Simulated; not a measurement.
# Ag9S3I3, a composed functional: a self-consistent calculation at fixed positions

Program: an electronic-structure code (development build), plane waves with its own PAW datasets. The cell is a slab in vacuum. It was generated, and needn't be a real material.

## Input

Lengths are in Å, energies in eV and positions fractional. Keys for the starting density, mixing and convergence are left out.

```yaml
crystal:
  lattice:
    - [4.965685, 0.0, 0.0]
    - [-0.242623, 5.030618, 0.0]
    - [0.0, 0.0, 29.63518065]
  atoms:
    - { symbol: Ag, position: [0.502537, 0.966491, 0.37364904] }
    - { symbol: Ag, position: [0.532332, 0.967521, 0.54297109] }
    - { symbol: Ag, position: [0.463353, 0.010136, 0.71317874] }
    - { symbol: Ag, position: [0.961619, 0.548682, 0.3433162] }
    - { symbol: Ag, position: [0.071126, 0.642657, 0.52439351] }
    - { symbol: Ag, position: [0.966557, 0.632273, 0.6843922] }
    - { symbol: Ag, position: [0.856271, 0.031675, 0.28912366] }
    - { symbol: Ag, position: [0.911149, 0.065605, 0.46202401] }
    - { symbol: Ag, position: [0.86261, 0.102597, 0.62345612] }
    - { symbol: S, position: [0.019922, 0.053592, 0.3758193] }
    - { symbol: S, position: [0.965705, 0.041645, 0.53964744] }
    - { symbol: S, position: [0.930403, 0.17769, 0.71181795] }
    - { symbol: I, position: [0.516995, 0.509577, 0.28682127] }
    - { symbol: I, position: [0.466744, 0.544096, 0.4550083] }
    - { symbol: I, position: [0.451808, 0.647464, 0.61757804] }
kpoints:
  mp_grid: { grid: [4, 4, 1], shift: [0.0, 0.0, 0.0] }
magnetization:
  spin_polarized: false
scf:
  occupations: { method: fermi_dirac }
  lower_state_search: "off"
hamiltonian:
  pseudopotentials: { kind: paw }
  xc: { exchange: r2scan, correlation: pbe }
efield:
  axis: 3
  dipole_correction: true
basis:
  ecutwfc: 500
```

## Result

- Free energy: -93731.8524 eV per cell, -6248.7902 eV per atom (its zero depends on the PAW datasets)
- Energy extrapolated to zero smearing: -93731.8443 eV per cell
- Valence electrons: 240
- k-points at the start of the run: 10
- Spin: not polarised

Electrons near each atom are the smooth valence density's integral over a sphere (radii in Å: Ag 1.40, S 1.32, I 1.40). The spheres may overlap, only waves up to 11 Å⁻¹ are summed, and the values aren't ionic charges.

| Atom | Electrons |
|---|---|
| Ag 1 | 17.95 |
| Ag 2 | 18.23 |
| Ag 3 | 17.90 |
| Ag 4 | 17.93 |
| Ag 5 | 18.19 |
| Ag 6 | 17.94 |
| Ag 7 | 17.86 |
| Ag 8 | 18.03 |
| Ag 9 | 17.94 |
| S 10 | 5.36 |
| S 11 | 5.87 |
| S 12 | 5.32 |
| I 13 | 15.09 |
| I 14 | 15.08 |
| I 15 | 15.11 |

Long-wave Fourier components of the smooth valence density, as its integral over the cell times exp(-iG·r), in electrons:

| h k l | d, Å | Re | Im |
|---|---|---|---|
| 0 0 1 | 29.635 | -153 | -1.84 |
| 0 0 2 | 14.818 | -1.87 | -2.51 |
| 0 0 3 | 9.878 | 54.8 | 8.76 |
| 0 0 4 | 7.409 | 5.59 | -9.35 |
| 0 0 5 | 5.927 | -53.8 | 5.09 |
| 0 1 0 | 5.031 | 30.2 | 24.6 |
| 1 0 0 | 4.960 | 5.11 | 30.4 |
| 0 1 1 | 4.960 | -26.6 | -8.23 |
| 0 1 -1 | 4.960 | -13.9 | -31.8 |
| 0 0 6 | 4.939 | 25.9 | -1.64 |
| 1 0 1 | 4.892 | 5.61 | -14.3 |
| 1 0 -1 | 4.892 | -15.6 | -15.0 |
| 0 1 2 | 4.764 | 12.7 | 3.50 |
| 0 1 -2 | 4.764 | -3.69 | 13.5 |

This state isn't known to be the ground state.
